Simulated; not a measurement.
# H6CoMnSr2, a composed functional: a self-consistent calculation at fixed positions

Program: an electronic-structure code (development build), plane waves with its own PAW datasets. The cell is a known structure type with other elements put in, then strained and with its atoms displaced. It was generated, and needn't be a real material.

## Input

Lengths are in Å, energies in eV and positions fractional. Keys for the starting density, mixing and convergence are left out.

```yaml
crystal:
  lattice:
    - [0.052051, 5.530089, 0.118364]
    - [5.768094, 0.052051, -0.03646]
    - [2.936129, 2.706478, -3.914488]
  atoms:
    - { symbol: H, position: [0.213853, 0.279758, 0.033252] }
    - { symbol: H, position: [0.293139, 0.781447, 0.987607] }
    - { symbol: H, position: [0.770608, 0.717949, 0.982372] }
    - { symbol: H, position: [0.703447, 0.223686, 0.022884] }
    - { symbol: Co, position: [0.057242, 0.043063, 0.941353] }
    - { symbol: Mn, position: [0.45549, 0.508231, 0.013908] }
    - { symbol: Sr, position: [0.793646, 0.267957, 0.468893] }
    - { symbol: Sr, position: [0.263217, 0.739975, 0.49498] }
    - { symbol: H, position: [0.264683, 0.266186, 0.458286] }
    - { symbol: H, position: [0.784725, 0.72908, 0.510549] }
kpoints:
  mp_grid: { grid: [2, 2, 3], shift: [0, 0, 0] }
magnetization:
  spin_polarized: false
scf:
  occupations: { method: gaussian, width: 0.1746 }
hamiltonian:
  pseudopotentials: { kind: paw }
  xc: { preset: r2scan0, exx: 0.356 }
basis:
  ecutwfc: 500
```

## Result

The hybrid ran on the mesh above. Its free energy and density were then corrected to a 4×4×5 mesh, by adding the change that an r2SCAN run showed between the two meshes.

- Free energy: -16234.3541 eV per cell, -1623.4354 eV per atom (its zero depends on the PAW datasets)
- Valence electrons: 58
- k-points at the start of the run: 8
- Spin: not polarised

Electrons near each atom are the smooth valence density's integral over a sphere (radii in Å: H 0.66, Co 1.39, Mn 1.40, Sr 1.40). The spheres may overlap, only waves up to 11 Å⁻¹ are summed, and the values aren't ionic charges.

| Atom | Electrons |
|---|---|
| H 1 | 0.67 |
| H 2 | 0.67 |
| H 3 | 0.63 |
| H 4 | 0.62 |
| Co 5 | 16.17 |
| Mn 6 | 14.49 |
| Sr 7 | 7.98 |
| Sr 8 | 7.97 |
| H 9 | 0.67 |
| H 10 | 0.62 |

Long-wave Fourier components of the smooth valence density, as its integral over the cell times exp(-iG·r), in electrons:

| h k l | d, Å | Re | Im |
|---|---|---|---|
| 0 1 1 | 4.689 | 1.58 | 3.28 |
| 0 1 0 | 4.629 | 0.06 | -3.26 |
| 1 0 0 | 4.623 | 2.85 | -8.97 |
| 1 0 1 | 4.440 | 1.46 | -2.26 |
| 1 1 1 | 4.028 | 15.2 | -0.99 |
| 1 -1 0 | 3.953 | 15.2 | 4.31 |
| 0 0 1 | 3.953 | 14.9 | 2.36 |
| 0 2 1 | 2.884 | 29.8 | -3.23 |
| 1 -1 -1 | 2.853 | 27.1 | -3.19 |
| 1 1 0 | 2.853 | 26.4 | -6.50 |
| 1 1 2 | 2.791 | 29.0 | 1.92 |
| 2 0 1 | 2.763 | 26.8 | -1.97 |
| 1 -1 1 | 2.741 | 28.0 | 5.53 |
| 1 2 1 | 2.455 | 2.99 | -6.64 |

This state isn't known to be the ground state.
